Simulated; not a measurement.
# CoO2H2, a composed functional: a self-consistent calculation at fixed positions

Program: an electronic-structure code (development build), plane waves with its own PAW datasets. The cell matches entry 1548810 of the Crystallography Open Database, at 0.963 times its volume per atom.

## Input

Lengths are in Å, energies in eV and positions fractional. Keys for the starting density, mixing and convergence are left out.

```yaml
crystal:
  lattice:
    - [3.14669828, 0.0, 0.0]
    - [-1.57334914, 2.72512368, 0.0]
    - [0.0, 0.0, 4.59560173]
  atoms:
    - { symbol: Co, position: [0.0, 0.0, 0.0], spin: 3.0 }
    - { symbol: O, position: [0.3333, 0.6667, 0.2246] }
    - { symbol: O, position: [0.6667, 0.3333, 0.7754] }
    - { symbol: H, position: [0.3333, 0.6667, 0.429] }
    - { symbol: H, position: [0.6667, 0.3333, 0.571] }
kpoints:
  mp_grid: { grid: [7, 7, 4], shift: [0, 0, 0] }
magnetization:
  spin_polarized: true
scf:
  occupations: { method: gaussian, width: 0.1302 }
hamiltonian:
  pseudopotentials: { kind: paw }
  xc:
    exchange: pbe
    correlation: pbe
    exx: { coeff: 0.457, omega: 0.208 }
basis:
  ecutwfc: 420
```

## Result

- Free energy: -6291.5762 eV per cell, -1258.3152 eV per atom (its zero depends on the PAW datasets)
- Energy extrapolated to zero smearing: -6291.5762 eV per cell
- Valence electrons: 31
- k-points at the start of the run: 60
- Spin: collinear
- Total spin moment of the cell: about 3.0 μB

Electrons near each atom are the smooth valence density's integral over a sphere (radii in Å: Co 1.39, O 0.95, H 0.66). The spheres may overlap, only waves up to 11 Å⁻¹ are summed, and the values aren't ionic charges. The spin moments are the program's own, from other spheres that don't overlap.

| Atom | Electrons | Spin moment, μB |
|---|---|---|
| Co 1 | 16.50 | 2.70 |
| O 2 | 5.98 | 0.04 |
| O 3 | 5.98 | 0.04 |
| H 4 | 1.14 | 0.00 |
| H 5 | 1.14 | 0.00 |

Long-wave Fourier components of the smooth valence density, as its integral over the cell times exp(-iG·r), in electrons:

| h k l | d, Å | Re | Im |
|---|---|---|---|
| 0 0 1 | 4.596 | 15.0 | 0.00 |
| 1 0 0 | 2.725 | 7.17 | 0.00 |
| 0 1 0 | 2.725 | 7.17 | 0.00 |
| 1 -1 0 | 2.725 | 7.16 | 0.00 |
| 1 0 1 | 2.344 | 3.95 | 0.00 |
| 1 0 -1 | 2.344 | 17.3 | 0.00 |
| 0 1 1 | 2.344 | 17.3 | 0.00 |
| 0 1 -1 | 2.344 | 3.95 | 0.00 |
| 1 -1 1 | 2.344 | 17.4 | 0.00 |
| 1 -1 -1 | 2.344 | 3.89 | 0.00 |
| 0 0 2 | 2.298 | 4.06 | 0.00 |
| 0 1 2 | 1.757 | 11.7 | 0.00 |
| 0 1 -2 | 1.757 | 9.90 | 0.00 |
| 1 0 2 | 1.757 | 9.90 | 0.00 |

This state isn't known to be the ground state.
